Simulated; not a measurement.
# Hf2Ni2Sn2, revPBE: a self-consistent calculation at fixed positions

Program: an electronic-structure code (development build), plane waves with its own PAW datasets. The cell is disordered. It was generated, and needn't be a real material.

## Input

Lengths are in Å, energies in eV and positions fractional. Keys for the starting density, mixing and convergence are left out.

```yaml
crystal:
  lattice:
    - [4.995467, -0.388341, -1.502944]
    - [1.286676, 4.835424, -0.851758]
    - [0.178468, 0.913974, 5.078258]
  atoms:
    - { symbol: Hf, position: [0.869139, 0.95867, 0.268987] }
    - { symbol: Hf, position: [0.076008, 0.602355, 0.832851] }
    - { symbol: Ni, position: [0.311229, 0.048142, 0.798626] }
    - { symbol: Ni, position: [0.334196, 0.158717, 0.314661] }
    - { symbol: Sn, position: [0.722447, 0.222703, 0.727159] }
    - { symbol: Sn, position: [0.588804, 0.527073, 0.25559] }
kpoints:
  mp_grid: { grid: [4, 4, 4], shift: [0.5, 0.5, 0.0] }
magnetization:
  spin_polarized: false
scf:
  occupations: { method: fermi_dirac }
  lower_state_search: "off"
hamiltonian:
  pseudopotentials: { kind: paw }
  xc: revpbe
basis:
  ecutwfc: 420
```

## Result

- Free energy: -55205.9888 eV per cell, -9200.9981 eV per atom (its zero depends on the PAW datasets)
- Energy extrapolated to zero smearing: -55205.8940 eV per cell
- Valence electrons: 116
- k-points at the start of the run: 32
- Spin: not polarised

Electrons near each atom are the smooth valence density's integral over a sphere (radii in Å: Hf 1.40, Ni 1.38, Sn 1.40). The spheres may overlap, only waves up to 11 Å⁻¹ are summed, and the values aren't ionic charges.

| Atom | Electrons |
|---|---|
| Hf 1 | 23.92 |
| Hf 2 | 23.79 |
| Ni 3 | 17.42 |
| Ni 4 | 17.51 |
| Sn 5 | 12.51 |
| Sn 6 | 12.41 |

Long-wave Fourier components of the smooth valence density, as the integral over the cell of the density times exp(-iG·r), in electrons:

| h k l | d, Å | Re | Im |
|---|---|---|---|
| 0 0 1 | 4.968 | 4.77 | -2.33 |
| 0 1 0 | 4.938 | 18.7 | -8.63 |
| 1 0 0 | 4.911 | 8.85 | -5.95 |
| 1 0 -1 | 4.093 | -10.6 | -17.6 |
| 1 1 0 | 3.971 | -7.36 | 20.3 |
| 0 1 1 | 3.640 | -10.3 | -4.98 |
| 0 1 -1 | 3.379 | -6.79 | 24.1 |
| 1 1 -1 | 3.377 | -6.45 | 12.6 |
| 1 -1 0 | 3.139 | 2.04 | -22.9 |
| 1 0 1 | 3.096 | 25.5 | 2.77 |
| 1 -1 -1 | 2.966 | -22.3 | 49.5 |
| 1 1 1 | 2.885 | 0.06 | -5.81 |
| 1 0 -2 | 2.508 | -21.1 | -7.53 |
| 2 0 -1 | 2.486 | -18.5 | -5.53 |

This state isn't known to be the ground state. Spin polarisation was switched off, and a magnetic state may lie much lower.
